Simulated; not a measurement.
# NNi3, PBE: a self-consistent calculation at fixed positions

Program: an electronic-structure code (development build), plane waves with its own PAW datasets. The cell is a known structure type with other elements put in, then strained and with its atoms displaced. It was generated, and needn't be a real material.

## Input

Lengths are in Å, energies in eV and positions fractional. Keys for the starting density, mixing and convergence are left out.

```yaml
crystal:
  lattice:
    - [3.479158, -0.012852, 0.015504]
    - [-0.012852, 3.442372, -0.010293]
    - [0.015504, -0.010293, 3.636742]
  atoms:
    - { symbol: "N", position: [0.001342, 0.017735, 0.954283] }
    - { symbol: Ni, position: [0.471223, 0.027861, 0.950561] }
    - { symbol: Ni, position: [0.01582, 0.527382, 0.975535] }
    - { symbol: Ni, position: [0.984333, 0.977463, 0.477959] }
kpoints:
  mp_grid: { grid: [5, 5, 5], shift: [0.5, 0.0, 0.5] }
magnetization:
  spin_polarized: false
scf:
  occupations: { method: fermi_dirac }
  lower_state_search: "off"
hamiltonian:
  pseudopotentials: { kind: paw }
  xc: pbe
basis:
  ecutwfc: 420
```

## Result

- Free energy: -17901.1715 eV per cell, -4475.2929 eV per atom (its zero depends on the PAW datasets)
- Energy extrapolated to zero smearing: -17901.1147 eV per cell
- Valence electrons: 59
- k-points at the start of the run: 63
- Spin: not polarised

Electrons near each atom are the smooth valence density's integral over a sphere (radii in Å: N 1.02, Ni 1.38). The spheres may overlap, only waves up to 11 Å⁻¹ are summed, and the values aren't ionic charges.

| Atom | Electrons |
|---|---|
| N 1 | 5.81 |
| Ni 2 | 18.98 |
| Ni 3 | 19.03 |
| Ni 4 | 18.50 |

Long-wave Fourier components of the smooth valence density, as its integral over the cell times exp(-iG·r), in electrons:

| h k l | d, Å | Re | Im |
|---|---|---|---|
| 0 0 1 | 3.637 | 17.5 | 5.78 |
| 1 0 0 | 3.479 | 18.1 | -2.69 |
| 0 1 0 | 3.442 | 17.8 | 1.61 |
| 1 0 1 | 2.525 | -7.87 | -7.30 |
| 0 1 -1 | 2.507 | -10.5 | -2.94 |
| 1 0 -1 | 2.503 | -9.92 | -1.86 |
| 0 1 1 | 2.493 | -9.17 | -0.99 |
| 1 -1 0 | 2.456 | -8.64 | -5.40 |
| 1 1 0 | 2.438 | -9.30 | 5.71 |
| 1 -1 1 | 2.045 | -27.4 | -9.19 |
| 1 1 1 | 2.027 | -28.3 | -5.62 |
| 1 -1 -1 | 2.026 | -29.5 | 1.87 |
| 1 1 -1 | 2.023 | -28.3 | 5.60 |
| 0 0 2 | 1.818 | 27.8 | 12.1 |

This state isn't known to be the ground state.
